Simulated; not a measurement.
# Rb2O4, r2SCAN: a self-consistent calculation at fixed positions

Program: an electronic-structure code (development build), plane waves with its own PAW datasets. The cell is strained, with displaced atoms. It was generated, and needn't be a real material.

## Input

Lengths are in Å, energies in eV and positions fractional. Keys for the starting density, mixing and convergence are left out.

```yaml
crystal:
  lattice:
    - [-2.182941, 6.408569, 3.484615]
    - [4.195965, -0.030922, -0.046571]
    - [2.121098, 2.127508, -3.506224]
  atoms:
    - { symbol: Rb, position: [0.01215, 0.026625, 0.998934] }
    - { symbol: Rb, position: [0.487771, 0.991912, 0.506588] }
    - { symbol: O, position: [0.205515, 0.449871, 0.363752] }
    - { symbol: O, position: [0.701594, 0.373944, 0.907925] }
    - { symbol: O, position: [0.301263, 0.588582, 0.11438] }
    - { symbol: O, position: [0.786561, 0.583605, 0.628993] }
kpoints:
  mp_grid: { grid: [3, 5, 5], shift: [0.0, 0.0, 0.0] }
magnetization:
  spin_polarized: false
scf:
  occupations: { method: fermi_dirac }
  lower_state_search: "off"
hamiltonian:
  pseudopotentials: { kind: paw }
  xc: r2scan
basis:
  ecutwfc: 500
```

## Result

- Free energy: -8824.3781 eV per cell, -1470.7297 eV per atom (its zero depends on the PAW datasets)
- Energy extrapolated to zero smearing: -8824.2155 eV per cell
- Valence electrons: 42
- k-points at the start of the run: 38
- Spin: not polarised

Electrons near each atom are the smooth valence density's integral over a sphere (radii in Å: Rb 1.40, O 0.95). The spheres may overlap, only waves up to 11 Å⁻¹ are summed, and the values aren't ionic charges.

| Atom | Electrons |
|---|---|
| Rb 1 | 7.46 |
| Rb 2 | 7.47 |
| O 3 | 6.07 |
| O 4 | 5.90 |
| O 5 | 6.07 |
| O 6 | 5.90 |

Long-wave Fourier components of the smooth valence density, as the integral over the cell of the density times exp(-iG·r), in electrons:

| h k l | d, Å | Re | Im |
|---|---|---|---|
| 1 0 0 | 7.257 | -0.66 | -1.03 |
| 0 0 1 | 4.083 | 1.23 | -0.47 |
| 1 0 1 | 3.646 | -6.14 | 0.04 |
| 1 -1 0 | 3.638 | -1.85 | 1.00 |
| 0 1 1 | 3.635 | 0.57 | -1.24 |
| 2 0 0 | 3.629 | -6.05 | -0.28 |
| 1 -1 -1 | 3.628 | -5.94 | 0.38 |
| 0 1 0 | 3.557 | -6.05 | -0.54 |
| 1 0 -1 | 3.477 | 17.6 | 0.36 |
| 2 -1 0 | 3.014 | 25.6 | 0.66 |
| 1 1 1 | 2.970 | 25.3 | -0.78 |
| 2 -1 -1 | 2.958 | 0.34 | -1.91 |
| 1 1 0 | 2.881 | 1.63 | -0.25 |
| 2 0 1 | 2.790 | -0.55 | -0.61 |

This state isn't known to be the ground state.
